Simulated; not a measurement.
# Cu2S8K4Nb2, PBE: a self-consistent calculation at fixed positions

Program: an electronic-structure code (development build), plane waves with its own PAW datasets. The cell is a slab in vacuum. It was generated, and needn't be a real material.

## Input

Lengths are in Å, energies in eV and positions fractional. Keys for the starting density, mixing and convergence are left out.

```yaml
crystal:
  lattice:
    - [10.78818, 0.0, 0.0]
    - [1.940508, -11.803871, 0.0]
    - [0.0, 0.0, 13.059048]
  atoms:
    - { symbol: Cu, position: [0.242307, 0.246131, 0.014053] }
    - { symbol: Cu, position: [0.627682, 0.748011, 0.081775] }
    - { symbol: S, position: [0.824247, 0.334816, 0.148021] }
    - { symbol: S, position: [0.171559, 0.330812, 0.172848] }
    - { symbol: S, position: [0.444569, 0.138143, 0.003251] }
    - { symbol: S, position: [0.661929, 0.112988, 0.250871] }
    - { symbol: S, position: [0.615189, 0.621463, 0.218365] }
    - { symbol: S, position: [0.279429, 0.613641, 0.178861] }
    - { symbol: S, position: [0.430358, 0.856879, 0.089496] }
    - { symbol: S, position: [0.797001, 0.853564, 0.101824] }
    - { symbol: K, position: [0.969458, 0.593364, 0.176767] }
    - { symbol: K, position: [0.097229, 0.88523, 0.086304] }
    - { symbol: K, position: [0.483761, 0.376888, 0.167838] }
    - { symbol: K, position: [0.366083, 0.071802, 0.258738] }
    - { symbol: Nb, position: [0.029804, 0.236838, 0.153921] }
    - { symbol: Nb, position: [0.427058, 0.716903, 0.202583] }
kpoints:
  mp_grid: { grid: [2, 2, 1], shift: [0.5, 0.5, 0.0] }
magnetization:
  spin_polarized: false
scf:
  occupations: { method: fermi_dirac }
  lower_state_search: "off"
hamiltonian:
  pseudopotentials: { kind: paw }
  xc: pbe
basis:
  ecutwfc: 420
```

## Result

- Free energy: -35722.6040 eV per cell, -2232.6628 eV per atom (its zero depends on the PAW datasets)
- Energy extrapolated to zero smearing: -35722.2748 eV per cell
- Valence electrons: 148
- k-points at the start of the run: 2
- Spin: not polarised

Electrons near each atom are the smooth valence density's integral over a sphere (radii in Å: Cu 1.40, S 1.32, K 1.40, Nb 1.40). The spheres may overlap, only waves up to 11 Å⁻¹ are summed, and the values aren't ionic charges.

| Atom | Electrons |
|---|---|
| Cu 1 | 18.25 |
| Cu 2 | 18.43 |
| S 3 | 5.18 |
| S 4 | 5.63 |
| S 5 | 5.00 |
| S 6 | 4.88 |
| S 7 | 5.46 |
| S 8 | 5.42 |
| S 9 | 5.40 |
| S 10 | 5.04 |
| K 11 | 7.77 |
| K 12 | 7.78 |
| K 13 | 7.79 |
| K 14 | 7.79 |
| Nb 15 | 11.50 |
| Nb 16 | 11.75 |

Long-wave Fourier components of the smooth valence density, as its integral over the cell times exp(-iG·r), in electrons:

| h k l | d, Å | Re | Im |
|---|---|---|---|
| 0 0 1 | 13.059 | 85.8 | -94.0 |
| 0 1 0 | 11.804 | 0.69 | -1.08 |
| 1 0 0 | 10.645 | -22.0 | -18.3 |
| 0 1 1 | 8.757 | 10.1 | 5.04 |
| 0 1 -1 | 8.757 | -4.42 | -7.93 |
| 1 1 0 | 8.632 | -33.2 | -26.9 |
| 1 0 1 | 8.251 | -12.5 | 0.47 |
| 1 0 -1 | 8.251 | -3.71 | -27.3 |
| 1 -1 0 | 7.336 | 24.8 | 19.4 |
| 1 1 1 | 7.201 | -47.6 | -9.25 |
| 1 1 -1 | 7.201 | -9.55 | -24.0 |
| 0 0 2 | 6.529 | -7.43 | -78.2 |
| 1 -1 1 | 6.396 | 44.8 | 8.44 |
| 1 -1 -1 | 6.396 | 11.5 | 15.1 |

This state isn't known to be the ground state.
